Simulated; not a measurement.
# Pd4S8, PBEsol: a self-consistent calculation at fixed positions

Program: an electronic-structure code (development build), plane waves with its own PAW datasets. The cell is a known structure type with other elements put in, at an estimated volume. It was generated, and needn't be a real material.

## Input

Lengths are in Å, energies in eV and positions fractional. Keys for the starting density, mixing and convergence are left out.

```yaml
crystal:
  lattice:
    - [5.4828662, 0.0, 0.0]
    - [0.0, 5.55954919, 0.0]
    - [0.0, 0.0, 7.35202447]
  atoms:
    - { symbol: Pd, position: [0.0, 0.0, 0.0] }
    - { symbol: Pd, position: [0.5, 0.0, 0.5] }
    - { symbol: Pd, position: [0.5, 0.5, 0.0] }
    - { symbol: Pd, position: [0.0, 0.5, 0.5] }
    - { symbol: S, position: [0.39, 0.38, 0.41] }
    - { symbol: S, position: [0.11, 0.62, 0.91] }
    - { symbol: S, position: [0.89, 0.12, 0.59] }
    - { symbol: S, position: [0.61, 0.88, 0.09] }
    - { symbol: S, position: [0.61, 0.62, 0.59] }
    - { symbol: S, position: [0.89, 0.38, 0.09] }
    - { symbol: S, position: [0.11, 0.88, 0.41] }
    - { symbol: S, position: [0.39, 0.12, 0.91] }
kpoints:
  mp_grid: { grid: [4, 3, 3], shift: [0.5, 0.0, 0.5] }
magnetization:
  spin_polarized: false
scf:
  occupations: { method: fermi_dirac, width: 0.0244 }
  lower_state_search: "off"
hamiltonian:
  pseudopotentials: { kind: paw }
  xc: pbesol
basis:
  ecutwfc: 420
```

## Result

- Free energy: -34709.3538 eV per cell, -2892.4461 eV per atom (its zero depends on the PAW datasets)
- Energy extrapolated to zero smearing: -34709.3538 eV per cell
- Valence electrons: 120
- k-points at the start of the run: 8
- Spin: not polarised

Electrons near each atom are the smooth valence density's integral over a sphere (radii in Å: Pd 1.40, S 1.32). The spheres may overlap, only waves up to 11 Å⁻¹ are summed, and the values aren't ionic charges.

| Atom | Electrons |
|---|---|
| Pd 1 | 17.57 |
| Pd 2 | 17.57 |
| Pd 3 | 17.57 |
| Pd 4 | 17.57 |
| S 5 | 5.38 |
| S 6 | 5.38 |
| S 7 | 5.38 |
| S 8 | 5.38 |
| S 9 | 5.38 |
| S 10 | 5.38 |
| S 11 | 5.38 |
| S 12 | 5.38 |

Long-wave Fourier components of the smooth valence density, as its integral over the cell times exp(-iG·r), in electrons:

| h k l | d, Å | Re | Im |
|---|---|---|---|
| 0 0 2 | 3.676 | 64.3 | 0.00 |
| 1 1 1 | 3.448 | 39.5 | 0.00 |
| 1 1 -1 | 3.448 | 39.5 | 0.00 |
| 1 -1 1 | 3.448 | 39.5 | 0.00 |
| 1 -1 -1 | 3.448 | 39.5 | 0.00 |
| 1 0 2 | 3.053 | 11.7 | 0.00 |
| 1 0 -2 | 3.053 | -11.7 | 0.00 |
| 0 2 0 | 2.780 | 44.9 | 0.00 |
| 2 0 0 | 2.741 | 46.4 | 0.00 |
| 1 1 2 | 2.676 | -7.70 | 0.00 |
| 1 1 -2 | 2.676 | 7.70 | 0.00 |
| 1 -1 2 | 2.676 | 7.70 | 0.00 |
| 1 -1 -2 | 2.676 | -7.70 | 0.00 |
| 0 2 1 | 2.600 | 8.26 | 0.00 |

This state isn't known to be the ground state.
